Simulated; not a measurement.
# C2NOH5F2, BLYP: a self-consistent calculation at fixed positions

Program: an electronic-structure code (development build), plane waves with its own PAW datasets. The system is an isolated atom, molecule or cluster in a periodic box.

## Input

Lengths are in Å, energies in eV and positions fractional. Keys for the starting density, mixing and convergence are left out.

```yaml
crystal:
  lattice:
    - [13.973223, 0.0, 0.0]
    - [0.0, 13.225546, 0.0]
    - [0.0, 0.0, 13.907]
  atoms:
    - { symbol: C, position: [0.421311095, 0.460528482, 0.553035547] }
    - { symbol: "N", position: [0.516548564, 0.489125506, 0.514746954] }
    - { symbol: C, position: [0.505027952, 0.533938935, 0.42109072] }
    - { symbol: O, position: [0.551539076, 0.554166225, 0.571996583] }
    - { symbol: H, position: [0.378097917, 0.533727137, 0.549424761] }
    - { symbol: H, position: [0.42283517, 0.440550222, 0.623937827] }
    - { symbol: F, position: [0.374279927, 0.395439019, 0.501412026] }
    - { symbol: H, position: [0.462309514, 0.487295508, 0.376062173] }
    - { symbol: F, position: [0.588963885, 0.551126281, 0.380873714] }
    - { symbol: H, position: [0.460579112, 0.604560981, 0.425278084] }
    - { symbol: H, position: [0.625720073, 0.561614702, 0.557758286] }
kpoints:
  mp_grid: { grid: [1, 1, 1], shift: [0.0, 0.0, 0.0] }
magnetization:
  spin_polarized: false
scf:
  occupations: { method: fixed }
  lower_state_search: "off"
hamiltonian:
  pseudopotentials: { kind: paw }
  xc: blyp
basis:
  ecutwfc: 420
```

## Result

- Free energy: -3155.1235 eV per cell, -286.8294 eV per atom (its zero depends on the PAW datasets)
- Valence electrons: 38
- k-points at the start of the run: 1
- Spin: not polarised

Electrons near each atom are the smooth valence density's integral over a sphere (radii in Å: C 1.06, N 1.02, O 0.95, H 0.66, F 0.96). The spheres may overlap, only waves up to 11 Å⁻¹ are summed, and the values aren't ionic charges.

| Atom | Electrons |
|---|---|
| C 1 | 5.24 |
| N 2 | 5.95 |
| C 3 | 5.23 |
| O 4 | 6.11 |
| H 5 | 0.85 |
| H 6 | 0.99 |
| F 7 | 6.90 |
| H 8 | 0.93 |
| F 9 | 6.88 |
| H 10 | 0.86 |
| H 11 | 0.84 |

Long-wave Fourier components of the smooth valence density, as its integral over the cell times exp(-iG·r), in electrons:

| h k l | d, Å | Re | Im |
|---|---|---|---|
| 1 0 0 | 13.973 | -32.7 | -1.46 |
| 0 0 1 | 13.907 | -33.4 | -2.03 |
| 0 1 0 | 13.226 | -34.4 | 0.15 |
| 1 0 1 | 9.857 | 30.9 | 4.11 |
| 1 0 -1 | 9.857 | 26.2 | 0.56 |
| 1 1 0 | 9.605 | 24.5 | -0.38 |
| 1 -1 0 | 9.605 | 35.1 | 1.56 |
| 0 1 1 | 9.584 | 31.7 | 2.59 |
| 0 1 -1 | 9.584 | 28.5 | -1.23 |
| 1 1 1 | 7.903 | -24.8 | -2.66 |
| 1 1 -1 | 7.903 | -17.7 | 0.28 |
| 1 -1 1 | 7.903 | -31.6 | -3.51 |
| 1 -1 -1 | 7.903 | -29.9 | 0.20 |
| 2 0 0 | 6.987 | 19.6 | 0.56 |

This state isn't known to be the ground state.
